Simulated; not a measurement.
# S8Pd5K, a composed functional: a self-consistent calculation at fixed positions

Program: an electronic-structure code (development build), plane waves with its own PAW datasets. The cell is a known structure type with other elements put in, then strained and with its atoms displaced. It was generated, and needn't be a real material.

## Input

Lengths are in Å, energies in eV and positions fractional. Keys for the starting density, mixing and convergence are left out.

```yaml
crystal:
  lattice:
    - [0.017949, 3.451564, -0.026987]
    - [8.76986, -1.679442, 0.005959]
    - [2.202313, 0.07661, -8.390143]
  atoms:
    - { symbol: S, position: [0.080572, 0.167931, 0.179911] }
    - { symbol: S, position: [0.893291, 0.828258, 0.82377] }
    - { symbol: S, position: [0.244053, 0.476099, 0.841105] }
    - { symbol: S, position: [0.769424, 0.521263, 0.155959] }
    - { symbol: Pd, position: [0.998976, 0.998212, 0.001341] }
    - { symbol: Pd, position: [0.358146, 0.680848, 0.980487] }
    - { symbol: Pd, position: [0.65801, 0.313145, 0.024608] }
    - { symbol: Pd, position: [0.303786, 0.589679, 0.338433] }
    - { symbol: Pd, position: [0.715897, 0.418682, 0.665401] }
    - { symbol: S, position: [0.577458, 0.146928, 0.847551] }
    - { symbol: S, position: [0.438295, 0.857663, 0.147367] }
    - { symbol: S, position: [0.16441, 0.332302, 0.510457] }
    - { symbol: S, position: [0.816101, 0.668071, 0.492264] }
    - { symbol: K, position: [0.499001, 0.000157, 0.500681] }
kpoints:
  mp_grid: { grid: [5, 2, 2], shift: [0.5, 0.0, 0.0] }
magnetization:
  spin_polarized: false
scf:
  occupations: { method: fermi_dirac }
  lower_state_search: "off"
hamiltonian:
  pseudopotentials: { kind: paw }
  xc: { exchange: pbe, correlation: pbe }
basis:
  ecutwfc: 420
```

## Result

- Free energy: -43621.9884 eV per cell, -3115.8563 eV per atom (its zero depends on the PAW datasets)
- Energy extrapolated to zero smearing: -43621.8515 eV per cell
- Valence electrons: 147
- k-points at the start of the run: 12
- Spin: not polarised

Electrons near each atom are the smooth valence density's integral over a sphere (radii in Å: S 1.32, Pd 1.40, K 1.40). The spheres may overlap, only waves up to 11 Å⁻¹ are summed, and the values aren't ionic charges.

| Atom | Electrons |
|---|---|
| S 1 | 5.40 |
| S 2 | 5.40 |
| S 3 | 5.41 |
| S 4 | 5.40 |
| Pd 5 | 17.74 |
| Pd 6 | 17.58 |
| Pd 7 | 17.56 |
| Pd 8 | 17.47 |
| Pd 9 | 17.53 |
| S 10 | 5.46 |
| S 11 | 5.52 |
| S 12 | 5.33 |
| S 13 | 5.39 |
| K 14 | 7.83 |

Long-wave Fourier components of the smooth valence density, as its integral over the cell times exp(-iG·r), in electrons:

| h k l | d, Å | Re | Im |
|---|---|---|---|
| 0 1 0 | 8.489 | -21.8 | 0.56 |
| 0 0 1 | 8.387 | 30.9 | -0.24 |
| 0 1 1 | 6.911 | 25.8 | -1.18 |
| 0 1 -1 | 5.327 | 4.83 | 0.31 |
| 0 2 1 | 4.248 | -33.4 | 1.57 |
| 0 2 0 | 4.245 | 12.2 | -1.04 |
| 0 1 2 | 4.210 | -3.11 | 0.52 |
| 0 0 2 | 4.194 | 31.9 | -0.99 |
| 0 2 2 | 3.455 | 18.6 | -1.20 |
| 0 2 -1 | 3.450 | 6.31 | -0.76 |
| 0 1 -2 | 3.429 | 32.1 | 0.48 |
| 1 0 0 | 3.386 | -11.7 | 2.09 |
| 1 -1 0 | 3.378 | -8.29 | 1.80 |
| 1 0 1 | 3.214 | -13.7 | 1.81 |

This state isn't known to be the ground state.
